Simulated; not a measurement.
# Pr3Mg3Ga3, r2SCAN: a self-consistent calculation at fixed positions

Program: an electronic-structure code (development build), plane waves with its own PAW datasets. The cell is a crystal's, with a point defect. It was generated, and needn't be a real material.

## Input

Lengths are in Å, energies in eV and positions fractional. Keys for the starting density, mixing and convergence are left out.

```yaml
crystal:
  lattice:
    - [3.704174, 6.545458, 0.051901]
    - [-3.776184, 6.587033, -0.02919]
    - [0.049127, 0.007944, 4.550461]
  atoms:
    - { symbol: Pr, position: [0.381886, 0.610014, 0.043605] }
    - { symbol: Pr, position: [0.541611, 0.022484, 0.916504] }
    - { symbol: Mg, position: [0.999945, 0.456238, 0.993385] }
    - { symbol: Ga, position: [0.954866, 0.035071, 0.001204] }
    - { symbol: Ga, position: [0.345585, 0.324163, 0.487626] }
    - { symbol: Ga, position: [0.667608, 0.65004, 0.493975] }
    - { symbol: Pr, position: [0.765315, 0.255029, 0.577833] }
    - { symbol: Mg, position: [0.270317, 0.948121, 0.527467] }
    - { symbol: Mg, position: [0.912731, 0.787021, 0.464994] }
kpoints:
  mp_grid: { grid: [3, 3, 4], shift: [0.0, 0.0, 0.5] }
magnetization:
  spin_polarized: false
scf:
  occupations: { method: fermi_dirac }
  lower_state_search: standard
hamiltonian:
  pseudopotentials: { kind: paw }
  xc: r2scan
basis:
  ecutwfc: 500
```

## Result

- Free energy: -37993.2491 eV per cell, -4221.4721 eV per atom (its zero depends on the PAW datasets)
- Energy extrapolated to zero smearing: -37992.7707 eV per cell
- Valence electrons: 108
- k-points at the start of the run: 18
- Spin: not polarised

Electrons near each atom are the smooth valence density's integral over a sphere (radii in Å: Pr 1.40, Mg 1.40, Ga 1.40). The spheres may overlap, only waves up to 11 Å⁻¹ are summed, and the values aren't ionic charges.

| Atom | Electrons |
|---|---|
| Pr 1 | 10.40 |
| Pr 2 | 10.45 |
| Mg 3 | 8.74 |
| Ga 4 | 12.19 |
| Ga 5 | 12.04 |
| Ga 6 | 12.21 |
| Pr 7 | 10.64 |
| Mg 8 | 9.00 |
| Mg 9 | 8.97 |

Long-wave Fourier components of the smooth valence density, as the integral over the cell of the density times exp(-iG·r), in electrons:

| h k l | d, Å | Re | Im |
|---|---|---|---|
| 1 1 0 | 6.566 | 2.83 | 0.99 |
| 0 1 0 | 6.530 | 3.24 | 0.29 |
| 1 0 0 | 6.468 | -2.57 | 5.76 |
| 0 0 1 | 4.550 | -10.9 | 4.73 |
| 1 2 0 | 3.796 | 20.0 | -1.52 |
| 0 1 -1 | 3.763 | -1.07 | -9.58 |
| 2 1 0 | 3.760 | 11.1 | 3.27 |
| 1 0 1 | 3.758 | 7.25 | -6.03 |
| 1 1 1 | 3.746 | 10.0 | 1.87 |
| 1 -1 0 | 3.739 | 10.3 | 0.60 |
| 1 1 -1 | 3.733 | 5.10 | 3.82 |
| 0 1 1 | 3.703 | 11.1 | 2.63 |
| 1 0 -1 | 3.686 | 14.8 | -0.94 |
| 2 2 0 | 3.283 | 8.17 | -8.52 |

This state isn't known to be the ground state. Spin polarisation was switched off, and a magnetic state may lie much lower.
